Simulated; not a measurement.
# VC4O4, PBE: a self-consistent calculation at fixed positions

Program: an electronic-structure code (development build), plane waves with its own PAW datasets. The system is an isolated atom, molecule or cluster in a periodic box.

## Input

Lengths are in Å, energies in eV and positions fractional. Keys for the starting density, mixing and convergence are left out.

```yaml
crystal:
  lattice:
    - [15.390708, 0.0, 0.0]
    - [0.0, 16.981491, 0.0]
    - [0.0, 0.0, 15.870072]
  atoms:
    - { symbol: V, position: [0.502040304, 0.499660986, 0.50222109] }
    - { symbol: C, position: [0.557305503, 0.617096115, 0.46855332] }
    - { symbol: O, position: [0.585019543, 0.679041978, 0.449247746] }
    - { symbol: C, position: [0.403772903, 0.513644236, 0.395684935] }
    - { symbol: O, position: [0.354132227, 0.519180127, 0.343435483] }
    - { symbol: C, position: [0.443201594, 0.383587, 0.532123075] }
    - { symbol: O, position: [0.415929182, 0.320958022, 0.549778731] }
    - { symbol: C, position: [0.600170393, 0.48865132, 0.60536138] }
    - { symbol: O, position: [0.645867773, 0.480046301, 0.656564517] }
kpoints:
  mp_grid: { grid: [1, 1, 1], shift: [0.0, 0.0, 0.0] }
magnetization:
  spin_polarized: false
scf:
  occupations: { method: fermi_dirac }
  lower_state_search: "off"
hamiltonian:
  pseudopotentials: { kind: paw }
  xc: pbe
total_charge: 1
basis:
  ecutwfc: 420
```

## Result

- Free energy: -6172.3361 eV per cell, -685.8151 eV per atom (its zero depends on the PAW datasets)
- Energy extrapolated to zero smearing: -6172.1549 eV per cell
- Valence electrons: 52
- k-points at the start of the run: 1
- Spin: not polarised

Electrons near each atom are the smooth valence density's integral over a sphere (radii in Å: V 1.40, C 1.06, O 0.95). The spheres may overlap, only waves up to 11 Å⁻¹ are summed, and the values aren't ionic charges.

| Atom | Electrons |
|---|---|
| V 1 | 11.87 |
| C 2 | 4.58 |
| O 3 | 5.87 |
| C 4 | 4.80 |
| O 5 | 5.96 |
| C 6 | 4.57 |
| O 7 | 5.87 |
| C 8 | 5.08 |
| O 9 | 6.06 |

Long-wave Fourier components of the smooth valence density, as its integral over the cell times exp(-iG·r), in electrons:

| h k l | d, Å | Re | Im |
|---|---|---|---|
| 0 1 0 | 16.982 | -42.4 | 0.01 |
| 0 0 1 | 15.870 | -43.6 | 0.16 |
| 1 0 0 | 15.391 | -43.0 | 0.26 |
| 0 1 1 | 11.595 | 40.5 | -0.18 |
| 0 1 -1 | 11.595 | 28.8 | 0.17 |
| 1 1 0 | 11.404 | 29.1 | -0.23 |
| 1 -1 0 | 11.404 | 40.4 | -0.24 |
| 1 0 1 | 11.049 | 29.2 | -0.37 |
| 1 0 -1 | 11.049 | 45.2 | -0.09 |
| 1 1 1 | 9.261 | -19.4 | 0.38 |
| 1 1 -1 | 9.261 | -28.0 | 0.02 |
| 1 -1 1 | 9.261 | -21.7 | 0.35 |
| 1 -1 -1 | 9.261 | -49.1 | 0.10 |
| 0 2 0 | 8.491 | 23.6 | 0.00 |

This state isn't known to be the ground state.
